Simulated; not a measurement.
# Sr4Ir2Li2S8, a composed functional: a self-consistent calculation at fixed positions

Program: an electronic-structure code (development build), plane waves with its own PAW datasets. The cell is a known structure type with other elements put in, then strained and with its atoms displaced. It was generated, and needn't be a real material.

## Input

Lengths are in Å, energies in eV and positions fractional. Keys for the starting density, mixing and convergence are left out.

```yaml
crystal:
  lattice:
    - [-5.352095, 0.131698, 0.030879]
    - [2.612037, 0.359822, 11.298507]
    - [2.522373, 6.091598, 0.224175]
  atoms:
    - { symbol: Sr, position: [0.4839, 0.892608, 0.280646] }
    - { symbol: Sr, position: [0.761159, 0.597112, 0.235198] }
    - { symbol: Sr, position: [0.575556, 0.100603, 0.756588] }
    - { symbol: Sr, position: [0.155755, 0.405833, 0.714388] }
    - { symbol: Ir, position: [0.624041, 0.253243, 0.247652] }
    - { symbol: Ir, position: [0.365557, 0.737799, 0.750874] }
    - { symbol: Li, position: [0.09507, 0.263627, 0.268926] }
    - { symbol: Li, position: [0.900453, 0.742274, 0.730078] }
    - { symbol: S, position: [0.539331, 0.354572, 0.435324] }
    - { symbol: S, position: [0.803156, 0.355924, 0.075096] }
    - { symbol: S, position: [0.188178, 0.153776, 0.019394] }
    - { symbol: S, position: [0.907981, 0.16907, 0.427127] }
    - { symbol: S, position: [0.483944, 0.674243, 0.556036] }
    - { symbol: S, position: [0.147549, 0.641898, 0.930096] }
    - { symbol: S, position: [0.700718, 0.846235, 0.942915] }
    - { symbol: S, position: [0.093007, 0.854136, 0.589492] }
kpoints:
  mp_grid: { grid: [4, 2, 3], shift: [0.0, 0.0, 0.0] }
magnetization:
  spin_polarized: false
scf:
  occupations: { method: fermi_dirac }
  lower_state_search: "off"
hamiltonian:
  pseudopotentials: { kind: paw }
  xc: { exchange: r2scan, correlation: pbesol }
basis:
  ecutwfc: 500
```

## Result

- Free energy: -45858.9517 eV per cell, -2866.1845 eV per atom (its zero depends on the PAW datasets)
- Energy extrapolated to zero smearing: -45858.8194 eV per cell
- Valence electrons: 128
- k-points at the start of the run: 14
- Spin: not polarised

Electrons near each atom are the smooth valence density's integral over a sphere (radii in Å: Sr 1.40, Ir 1.40, Li 1.40, S 1.32). The spheres may overlap, only waves up to 11 Å⁻¹ are summed, and the values aren't ionic charges.

| Atom | Electrons |
|---|---|
| Sr 1 | 7.96 |
| Sr 2 | 7.95 |
| Sr 3 | 7.93 |
| Sr 4 | 7.93 |
| Ir 5 | 17.52 |
| Ir 6 | 17.54 |
| Li 7 | 4.45 |
| Li 8 | 4.66 |
| S 9 | 5.82 |
| S 10 | 6.35 |
| S 11 | 5.38 |
| S 12 | 6.26 |
| S 13 | 6.22 |
| S 14 | 5.95 |
| S 15 | 5.75 |
| S 16 | 5.80 |

Long-wave Fourier components of the smooth valence density, as its integral over the cell times exp(-iG·r), in electrons:

| h k l | d, Å | Re | Im |
|---|---|---|---|
| 0 1 0 | 11.289 | -2.96 | 0.46 |
| 0 0 1 | 6.139 | -1.76 | 1.22 |
| 0 2 0 | 5.644 | -37.8 | -0.10 |
| 0 1 1 | 5.574 | -28.2 | 1.21 |
| 0 1 -1 | 5.229 | 27.8 | -1.42 |
| 1 0 0 | 4.915 | -20.1 | 4.55 |
| 1 -1 0 | 4.835 | -23.3 | 5.00 |
| 1 -1 -1 | 4.732 | 20.3 | 1.91 |
| 1 0 -1 | 4.690 | -24.1 | -2.84 |
| 0 2 1 | 4.322 | 5.78 | -4.02 |
| 1 1 0 | 4.237 | 9.45 | -3.48 |
| 1 -2 -1 | 4.098 | 8.93 | 2.64 |
| 1 -2 0 | 4.088 | 10.5 | 1.11 |
| 1 1 -1 | 4.017 | -4.87 | 0.71 |

This state isn't known to be the ground state.
